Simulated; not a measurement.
# Cl3MnGa2, a composed functional: a self-consistent calculation at fixed positions

Program: an electronic-structure code (development build), plane waves with its own PAW datasets. The cell is a crystal's, with a point defect. It was generated, and needn't be a real material.

## Input

Lengths are in Å, energies in eV and positions fractional. Keys for the starting density, mixing and convergence are left out.

```yaml
crystal:
  lattice:
    - [0.010333, 5.85713, 0.032042]
    - [5.873157, 0.010333, 0.02625]
    - [2.916864, 2.903361, -5.521554]
  atoms:
    - { symbol: Cl, position: [0.366342, 0.340996, 0.780841] }
    - { symbol: Cl, position: [0.632599, 0.147044, 0.236053] }
    - { symbol: Cl, position: [0.157884, 0.658287, 0.21122] }
    - { symbol: Mn, position: [0.264893, 0.7548, 0.518861], spin: 4.5 }
    - { symbol: Ga, position: [0.780725, 0.255973, 0.498248] }
    - { symbol: Ga, position: [0.013087, 0.001773, 0.97842] }
kpoints:
  mp_grid: { grid: [4, 4, 3], shift: [0, 0, 0] }
magnetization:
  spin_polarized: true
scf:
  occupations: { method: fermi_dirac }
hamiltonian:
  pseudopotentials: { kind: paw }
  xc: { preset: r2scan0, exx: 0.261 }
total_charge: 1
basis:
  ecutwfc: 500
```

## Result

- Free energy: -14737.8348 eV per cell, -2456.3058 eV per atom (its zero depends on the PAW datasets)
- Energy extrapolated to zero smearing: -14737.8348 eV per cell
- Valence electrons: 61
- k-points at the start of the run: 26
- Spin: collinear
- Total spin moment of the cell: about 5.0 μB

Electrons near each atom are the smooth valence density's integral over a sphere (radii in Å: Cl 1.28, Mn 1.40, Ga 1.40). The spheres may overlap, only waves up to 11 Å⁻¹ are summed, and the values aren't ionic charges. The spin moments are the program's own, from other spheres that don't overlap.

| Atom | Electrons | Spin moment, μB |
|---|---|---|
| Cl 1 | 6.24 | 0.01 |
| Cl 2 | 6.20 | 0.01 |
| Cl 3 | 6.21 | 0.01 |
| Mn 4 | 13.38 | 4.62 |
| Ga 5 | 11.55 | 0.00 |
| Ga 6 | 11.73 | -0.01 |

Long-wave Fourier components of the smooth valence density, as its integral over the cell times exp(-iG·r), in electrons:

| h k l | d, Å | Re | Im |
|---|---|---|---|
| 0 0 1 | 5.550 | -9.77 | -2.68 |
| 0 1 0 | 5.210 | 8.50 | -3.09 |
| 1 0 0 | 5.204 | 7.55 | -7.23 |
| 0 1 1 | 5.172 | 13.1 | -3.32 |
| 1 0 1 | 5.157 | 14.9 | -2.27 |
| 1 1 1 | 4.154 | -6.29 | 4.05 |
| 1 -1 0 | 4.140 | -16.5 | 0.59 |
| 1 1 0 | 3.349 | 30.8 | 7.35 |
| 1 -1 -1 | 3.321 | 28.8 | -15.1 |
| 1 -1 1 | 3.316 | 29.1 | 8.88 |
| 1 1 2 | 3.304 | 28.2 | -15.9 |
| 1 0 -1 | 3.144 | 4.29 | 0.28 |
| 0 1 -1 | 3.143 | 6.53 | -0.31 |
| 0 1 2 | 3.118 | 14.8 | 6.22 |

This state isn't known to be the ground state.
